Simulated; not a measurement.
# O6HfCs2, a composed functional: a self-consistent calculation at fixed positions

Program: an electronic-structure code (development build), plane waves with its own PAW datasets. The cell is a known structure type with other elements put in, at an estimated volume, with no exact symmetry. It was generated, and needn't be a real material.

## Input

Lengths are in Å, energies in eV and positions fractional. Keys for the starting density, mixing and convergence are left out.

```yaml
crystal:
  lattice:
    - [0.02912799, 4.41196708, 4.43610751]
    - [4.44721493, 0.00984155, 4.45539396]
    - [4.43062919, 4.41466779, 0.02642728]
  atoms:
    - { symbol: O, position: [0.785052, 0.23034, 0.224185] }
    - { symbol: O, position: [0.226849, 0.750987, 0.247332] }
    - { symbol: O, position: [0.241784, 0.761331, 0.752593] }
    - { symbol: O, position: [0.764161, 0.268952, 0.731914] }
    - { symbol: O, position: [0.250298, 0.248492, 0.747308] }
    - { symbol: O, position: [0.759027, 0.757453, 0.239973] }
    - { symbol: Hf, position: [0.979386, 0.010242, 0.009747] }
    - { symbol: Cs, position: [0.269156, 0.245898, 0.250402] }
    - { symbol: Cs, position: [0.747014, 0.753842, 0.745576] }
kpoints:
  mp_grid: { grid: [4, 4, 4], shift: [0.0, 0.0, 0.0] }
magnetization:
  spin_polarized: false
scf:
  occupations: { method: fermi_dirac }
  lower_state_search: "off"
hamiltonian:
  pseudopotentials: { kind: paw }
  xc:
    exchange: { pbe: { weight: 1.0, kappa: 1.043, mu: 0.2766 } }
    correlation: lda
basis:
  ecutwfc: 420
```

## Result

- Free energy: -30956.9299 eV per cell, -3439.6589 eV per atom (its zero depends on the PAW datasets)
- Energy extrapolated to zero smearing: -30956.5719 eV per cell
- Valence electrons: 80
- k-points at the start of the run: 36
- Spin: not polarised

Electrons near each atom are the smooth valence density's integral over a sphere (radii in Å: O 0.95, Hf 1.40, Cs 1.40). The spheres may overlap, only waves up to 11 Å⁻¹ are summed, and the values aren't ionic charges.

| Atom | Electrons |
|---|---|
| O 1 | 5.54 |
| O 2 | 5.40 |
| O 3 | 5.36 |
| O 4 | 5.39 |
| O 5 | 5.36 |
| O 6 | 5.43 |
| Hf 7 | 24.29 |
| Cs 8 | 6.74 |
| Cs 9 | 6.74 |

Long-wave Fourier components of the smooth valence density, as its integral over the cell times exp(-iG·r), in electrons:

| h k l | d, Å | Re | Im |
|---|---|---|---|
| 1 1 1 | 5.131 | 24.8 | 0.08 |
| 0 1 0 | 5.116 | 22.8 | -1.37 |
| 0 0 1 | 5.090 | 22.2 | -1.37 |
| 1 0 0 | 5.086 | 23.8 | 2.84 |
| 1 1 0 | 4.432 | 20.9 | 1.41 |
| 0 1 1 | 4.424 | 21.1 | -3.55 |
| 1 0 1 | 4.408 | 21.1 | 0.82 |
| 1 2 1 | 3.147 | 15.3 | -1.75 |
| 2 1 1 | 3.128 | 15.4 | 0.98 |
| 1 1 2 | 3.127 | 15.4 | -2.56 |
| 0 1 -1 | 3.123 | 15.5 | 1.13 |
| 1 -1 0 | 3.118 | 15.2 | 3.16 |
| 1 0 -1 | 3.115 | 15.1 | 4.66 |
| 2 2 1 | 2.680 | 17.3 | 1.09 |

This state isn't known to be the ground state.
